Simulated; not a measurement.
# PbSr3, r2SCAN: a self-consistent calculation at fixed positions

Program: an electronic-structure code (development build), plane waves with its own PAW datasets. The cell is a known structure type with other elements put in, at an estimated volume. It was generated, and needn't be a real material.

## Input

Lengths are in Å, energies in eV and positions fractional. Keys for the starting density, mixing and convergence are left out.

```yaml
crystal:
  lattice:
    - [5.006015, 0.0, 0.0]
    - [0.0, 5.006015, 0.0]
    - [0.0, 0.0, 5.006015]
  atoms:
    - { symbol: Pb, position: [0.0, 0.0, 0.0] }
    - { symbol: Sr, position: [0.0, 0.5, 0.5] }
    - { symbol: Sr, position: [0.5, 0.0, 0.5] }
    - { symbol: Sr, position: [0.5, 0.5, 0.0] }
kpoints:
  mp_grid: { grid: [4, 4, 4], shift: [0.0, 0.0, 0.0] }
magnetization:
  spin_polarized: false
scf:
  occupations: { method: fermi_dirac, width: 0.033 }
  lower_state_search: "off"
hamiltonian:
  pseudopotentials: { kind: paw }
  xc: r2scan
basis:
  ecutwfc: 500
```

## Result

- Free energy: -22587.2860 eV per cell, -5646.8215 eV per atom (its zero depends on the PAW datasets)
- Energy extrapolated to zero smearing: -22587.2836 eV per cell
- Valence electrons: 44
- k-points at the start of the run: 10
- Spin: not polarised

Electrons near each atom are the smooth valence density's integral over a sphere (radii in Å: Pb 1.40, Sr 1.40). The spheres may overlap, only waves up to 11 Å⁻¹ are summed, and the values aren't ionic charges.

| Atom | Electrons |
|---|---|
| Pb 1 | 12.22 |
| Sr 2 | 8.11 |
| Sr 3 | 8.11 |
| Sr 4 | 8.11 |

Long-wave Fourier components of the smooth valence density, as its integral over the cell times exp(-iG·r), in electrons:

| h k l | d, Å | Re | Im |
|---|---|---|---|
| 0 0 1 | 5.006 | 3.85 | 0.00 |
| 0 1 0 | 5.006 | 3.85 | 0.00 |
| 1 0 0 | 5.006 | 3.85 | 0.00 |
| 0 1 1 | 3.540 | 3.55 | 0.00 |
| 0 1 -1 | 3.540 | 3.55 | 0.00 |
| 1 0 1 | 3.540 | 3.55 | 0.00 |
| 1 0 -1 | 3.540 | 3.55 | 0.00 |
| 1 1 0 | 3.540 | 3.55 | 0.00 |
| 1 -1 0 | 3.540 | 3.55 | 0.00 |
| 1 1 1 | 2.890 | 20.2 | 0.00 |
| 1 1 -1 | 2.890 | 20.2 | 0.00 |
| 1 -1 1 | 2.890 | 20.2 | 0.00 |
| 1 -1 -1 | 2.890 | 20.2 | 0.00 |
| 0 0 2 | 2.503 | 16.9 | 0.00 |

This state isn't known to be the ground state.
